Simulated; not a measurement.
# Ce4Pd4Sn4, PBE: a self-consistent calculation at fixed positions

Program: an electronic-structure code (development build), plane waves with its own PAW datasets. The cell is a slab in vacuum. It was generated, and needn't be a real material.

## Input

Lengths are in Å, energies in eV and positions fractional. Keys for the starting density, mixing and convergence are left out.

```yaml
crystal:
  lattice:
    - [8.061172, 0.0, 0.0]
    - [0.074314, 4.90727, 0.0]
    - [0.0, 0.0, 20.171518]
  atoms:
    - { symbol: Ce, position: [0.179583, 0.730792, 0.227063] }
    - { symbol: Ce, position: [0.779234, 0.23782, 0.232534] }
    - { symbol: Ce, position: [0.694727, 0.273415, 0.04399] }
    - { symbol: Ce, position: [0.294199, 0.741706, 0.037934] }
    - { symbol: Pd, position: [0.539833, 0.765506, 0.305586] }
    - { symbol: Pd, position: [0.397361, 0.248302, 0.153472] }
    - { symbol: Pd, position: [0.071228, 0.243045, 0.339507] }
    - { symbol: Pd, position: [0.905405, 0.723252, 0.122276] }
    - { symbol: Sn, position: [0.862573, 0.757912, 0.349713] }
    - { symbol: Sn, position: [0.07114, 0.255381, 0.105465] }
    - { symbol: Sn, position: [0.384008, 0.230564, 0.297104] }
    - { symbol: Sn, position: [0.57122, 0.75339, 0.148214] }
kpoints:
  mp_grid: { grid: [3, 4, 1], shift: [0.5, 0.0, 0.0] }
magnetization:
  spin_polarized: false
scf:
  occupations: { method: gaussian, width: 0.0338 }
  lower_state_search: "off"
hamiltonian:
  pseudopotentials: { kind: paw }
  xc: pbe
basis:
  ecutwfc: 420
```

## Result

- Free energy: -78293.0936 eV per cell, -6524.4245 eV per atom (its zero depends on the PAW datasets)
- Energy extrapolated to zero smearing: -78293.0799 eV per cell
- Valence electrons: 176
- k-points at the start of the run: 7
- Spin: not polarised

Electrons near each atom are the smooth valence density's integral over a sphere (radii in Å: Ce 1.40, Pd 1.40, Sn 1.40). The spheres may overlap, only waves up to 11 Å⁻¹ are summed, and the values aren't ionic charges.

| Atom | Electrons |
|---|---|
| Ce 1 | 9.24 |
| Ce 2 | 9.22 |
| Ce 3 | 9.25 |
| Ce 4 | 9.26 |
| Pd 5 | 17.20 |
| Pd 6 | 17.23 |
| Pd 7 | 17.12 |
| Pd 8 | 17.25 |
| Sn 9 | 12.12 |
| Sn 10 | 12.34 |
| Sn 11 | 12.30 |
| Sn 12 | 12.33 |

Long-wave Fourier components of the smooth valence density, as the integral over the cell of the density times exp(-iG·r), in electrons:

| h k l | d, Å | Re | Im |
|---|---|---|---|
| 0 0 1 | 20.172 | 39.8 | -132 |
| 0 0 2 | 10.086 | -43.9 | -28.6 |
| 1 0 0 | 8.060 | -2.01 | -2.04 |
| 1 0 1 | 7.485 | -7.28 | 2.56 |
| 1 0 -1 | 7.485 | -3.03 | -5.15 |
| 0 0 3 | 6.724 | 14.8 | -17.4 |
| 1 0 2 | 6.296 | 10.5 | 8.70 |
| 1 0 -2 | 6.296 | 11.6 | -2.07 |
| 1 0 3 | 5.163 | 10.2 | -21.4 |
| 1 0 -3 | 5.163 | -0.97 | 20.0 |
| 0 0 4 | 5.043 | -35.4 | -40.7 |
| 0 1 0 | 4.907 | -0.42 | -0.20 |
| 0 1 1 | 4.768 | -5.51 | -1.24 |
| 0 1 -1 | 4.768 | -4.50 | 1.23 |

This state isn't known to be the ground state. Spin polarisation was switched off, and a magnetic state may lie much lower.
